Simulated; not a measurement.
# FeS3, PBE: a self-consistent calculation at fixed positions

Program: an electronic-structure code (development build), plane waves with its own PAW datasets. The cell is a known structure type with other elements put in, then strained and with its atoms displaced. It was generated, and needn't be a real material.

## Input

Lengths are in Å, energies in eV and positions fractional. Keys for the starting density, mixing and convergence are left out.

```yaml
crystal:
  lattice:
    - [4.198944, 0.046929, -0.035399]
    - [0.046929, 4.208493, 0.056142]
    - [-0.035399, 0.056142, 4.161505]
  atoms:
    - { symbol: Fe, position: [0.970618, 0.109014, 0.954765] }
    - { symbol: S, position: [0.019968, 0.477966, 0.491203] }
    - { symbol: S, position: [0.527637, 0.997368, 0.480544] }
    - { symbol: S, position: [0.435147, 0.485816, 0.022273] }
kpoints:
  mp_grid: { grid: [4, 4, 4], shift: [0.5, 0.0, 0.5] }
magnetization:
  spin_polarized: false
scf:
  occupations: { method: fermi_dirac }
  lower_state_search: "off"
hamiltonian:
  pseudopotentials: { kind: paw }
  xc: pbe
basis:
  ecutwfc: 420
```

## Result

- Free energy: -7182.3826 eV per cell, -1795.5956 eV per atom (its zero depends on the PAW datasets)
- Energy extrapolated to zero smearing: -7182.2830 eV per cell
- Valence electrons: 34
- k-points at the start of the run: 32
- Spin: not polarised

Electrons near each atom are the smooth valence density's integral over a sphere (radii in Å: Fe 1.40, S 1.32). The spheres may overlap, only waves up to 11 Å⁻¹ are summed, and the values aren't ionic charges.

| Atom | Electrons |
|---|---|
| Fe 1 | 15.10 |
| S 2 | 5.00 |
| S 3 | 4.95 |
| S 4 | 4.99 |

Long-wave Fourier components of the smooth valence density, as its integral over the cell times exp(-iG·r), in electrons:

| h k l | d, Å | Re | Im |
|---|---|---|---|
| 0 1 0 | 4.207 | 6.40 | -9.22 |
| 1 0 0 | 4.198 | 9.41 | 1.10 |
| 0 0 1 | 4.160 | 8.76 | 2.51 |
| 1 1 0 | 3.006 | 7.13 | -3.98 |
| 0 1 1 | 2.999 | 7.91 | -4.26 |
| 1 0 -1 | 2.981 | 9.06 | -2.75 |
| 1 -1 0 | 2.938 | 4.74 | 10.5 |
| 1 0 1 | 2.929 | 7.67 | 4.49 |
| 0 1 -1 | 2.919 | 3.90 | -9.41 |
| 1 1 1 | 2.444 | 14.4 | -1.56 |
| 1 -1 -1 | 2.436 | 12.7 | 5.25 |
| 1 1 -1 | 2.428 | 11.3 | -6.63 |
| 1 -1 1 | 2.365 | 8.20 | 8.79 |
| 0 2 0 | 2.103 | 4.52 | -8.22 |

This state isn't known to be the ground state.
